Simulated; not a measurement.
# Y3Ga3Mg3, PBE: a self-consistent calculation at fixed positions

Program: an electronic-structure code (development build), plane waves with its own PAW datasets. The cell matches entry 2216819 of the Crystallography Open Database, at 0.980 times its volume per atom.

## Input

Lengths are in Å, energies in eV and positions fractional. Keys for the starting density, mixing and convergence are left out.

```yaml
crystal:
  lattice:
    - [3.610461, 6.253499, 0.0]
    - [-3.610461, 6.253499, 0.0]
    - [0.0, 0.0, 4.391322]
  atoms:
    - { symbol: "Y", position: [0.57308, 0.42692, 0.5] }
    - { symbol: "Y", position: [0.42692, 0.0, 0.5] }
    - { symbol: "Y", position: [0.0, 0.57308, 0.5] }
    - { symbol: Ga, position: [0.3333, 0.3334, 0.0] }
    - { symbol: Ga, position: [0.6667, 0.6666, 0.0] }
    - { symbol: Ga, position: [0.0, 0.0, 0.5] }
    - { symbol: Mg, position: [0.2443, 0.7557, 0.0] }
    - { symbol: Mg, position: [0.7557, 0.0, 0.0] }
    - { symbol: Mg, position: [0.0, 0.2443, 0.0] }
kpoints:
  mp_grid: { grid: [3, 3, 4], shift: [0.0, 0.0, 0.0] }
magnetization:
  spin_polarized: false
scf:
  occupations: { method: methfessel_paxton, width: 0.1689 }
  lower_state_search: "off"
hamiltonian:
  pseudopotentials: { kind: paw }
  xc: pbe
basis:
  ecutwfc: 420
```

## Result

- Free energy: -28671.0459 eV per cell, -3185.6718 eV per atom (its zero depends on the PAW datasets)
- Energy extrapolated to zero smearing: -28671.0457 eV per cell
- Valence electrons: 102
- k-points at the start of the run: 12
- Spin: not polarised

Electrons near each atom are the smooth valence density's integral over a sphere (radii in Å: Y 1.40, Ga 1.40, Mg 1.40). The spheres may overlap, only waves up to 11 Å⁻¹ are summed, and the values aren't ionic charges.

| Atom | Electrons |
|---|---|
| Y 1 | 8.86 |
| Y 2 | 8.86 |
| Y 3 | 8.86 |
| Ga 4 | 12.17 |
| Ga 5 | 12.17 |
| Ga 6 | 12.12 |
| Mg 7 | 9.01 |
| Mg 8 | 9.01 |
| Mg 9 | 9.01 |

Long-wave Fourier components of the smooth valence density, as its integral over the cell times exp(-iG·r), in electrons:

| h k l | d, Å | Re | Im |
|---|---|---|---|
| 0 1 0 | 6.253 | 2.49 | 0.00 |
| 1 0 0 | 6.253 | 2.50 | 0.00 |
| 1 1 0 | 6.253 | 2.50 | 0.00 |
| 0 0 1 | 4.391 | 13.3 | 0.00 |
| 1 2 0 | 3.611 | 15.6 | 4.18 |
| 1 -1 0 | 3.611 | 15.6 | 4.18 |
| 2 1 0 | 3.611 | 15.6 | -4.18 |
| 0 1 1 | 3.594 | -6.80 | 0.00 |
| 0 1 -1 | 3.594 | -6.80 | 0.00 |
| 1 0 1 | 3.594 | -6.79 | 0.00 |
| 1 0 -1 | 3.594 | -6.79 | 0.00 |
| 1 1 1 | 3.594 | -6.79 | 0.00 |
| 1 1 -1 | 3.594 | -6.79 | 0.00 |
| 0 2 0 | 3.127 | 4.83 | 0.00 |

This state isn't known to be the ground state.
